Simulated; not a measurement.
# Ga2Li2O6, BLYP: a self-consistent calculation at fixed positions

Program: an electronic-structure code (development build), plane waves with its own PAW datasets. The cell is a known structure type with other elements put in, at an estimated volume. It was generated, and needn't be a real material.

## Input

Lengths are in Å, energies in eV and positions fractional. Keys for the starting density, mixing and convergence are left out.

```yaml
crystal:
  lattice:
    - [2.35998, 4.087605, 0.0]
    - [-2.35998, 4.087605, 0.0]
    - [0.0, -2.72507, 4.649936]
  atoms:
    - { symbol: Ga, position: [0.3386, 0.3386, 0.0158] }
    - { symbol: Ga, position: [0.6614, 0.6614, 0.9842] }
    - { symbol: Li, position: [0.139, 0.139, 0.417] }
    - { symbol: Li, position: [0.861, 0.861, 0.583] }
    - { symbol: O, position: [0.2987, 0.5477, 0.7821] }
    - { symbol: O, position: [0.9357, 0.2987, 0.7821] }
    - { symbol: O, position: [0.5477, 0.9357, 0.7821] }
    - { symbol: O, position: [0.7013, 0.4523, 0.2179] }
    - { symbol: O, position: [0.0643, 0.7013, 0.2179] }
    - { symbol: O, position: [0.4523, 0.0643, 0.2179] }
kpoints:
  mp_grid: { grid: [5, 5, 4], shift: [0.5, 0.5, 0.5] }
magnetization:
  spin_polarized: false
scf:
  occupations: { method: gaussian, width: 0.026 }
  lower_state_search: "off"
hamiltonian:
  pseudopotentials: { kind: paw }
  xc: blyp
basis:
  ecutwfc: 420
```

## Result

- Free energy: -11403.8507 eV per cell, -1140.3851 eV per atom (its zero depends on the PAW datasets)
- Energy extrapolated to zero smearing: -11403.8473 eV per cell
- Valence electrons: 68
- k-points at the start of the run: 50
- Spin: not polarised

Electrons near each atom are the smooth valence density's integral over a sphere (radii in Å: Ga 1.40, Li 1.40, O 0.95). The spheres may overlap, only waves up to 11 Å⁻¹ are summed, and the values aren't ionic charges.

| Atom | Electrons |
|---|---|
| Ga 1 | 15.03 |
| Ga 2 | 15.03 |
| Li 3 | 3.40 |
| Li 4 | 3.40 |
| O 5 | 5.72 |
| O 6 | 5.72 |
| O 7 | 5.72 |
| O 8 | 5.72 |
| O 9 | 5.72 |
| O 10 | 5.72 |

Long-wave Fourier components of the smooth valence density, as its integral over the cell times exp(-iG·r), in electrons:

| h k l | d, Å | Re | Im |
|---|---|---|---|
| 0 0 1 | 4.650 | 23.7 | 0.00 |
| 0 1 0 | 3.923 | -11.3 | 0.00 |
| 1 0 0 | 3.923 | -11.3 | 0.00 |
| 1 1 -1 | 3.923 | -11.3 | 0.00 |
| 0 1 -1 | 3.527 | -12.4 | 0.00 |
| 1 0 -1 | 3.527 | -12.4 | 0.00 |
| 1 1 0 | 3.527 | -12.4 | 0.00 |
| 0 1 1 | 2.653 | -12.0 | 0.00 |
| 1 0 1 | 2.653 | -12.0 | 0.00 |
| 1 1 -2 | 2.653 | -12.0 | 0.00 |
| 1 -1 0 | 2.360 | 8.56 | 0.00 |
| 1 2 -1 | 2.360 | 8.56 | 0.00 |
| 2 1 -1 | 2.360 | 8.56 | 0.00 |
| 0 0 2 | 2.325 | -2.97 | 0.00 |

This state isn't known to be the ground state.
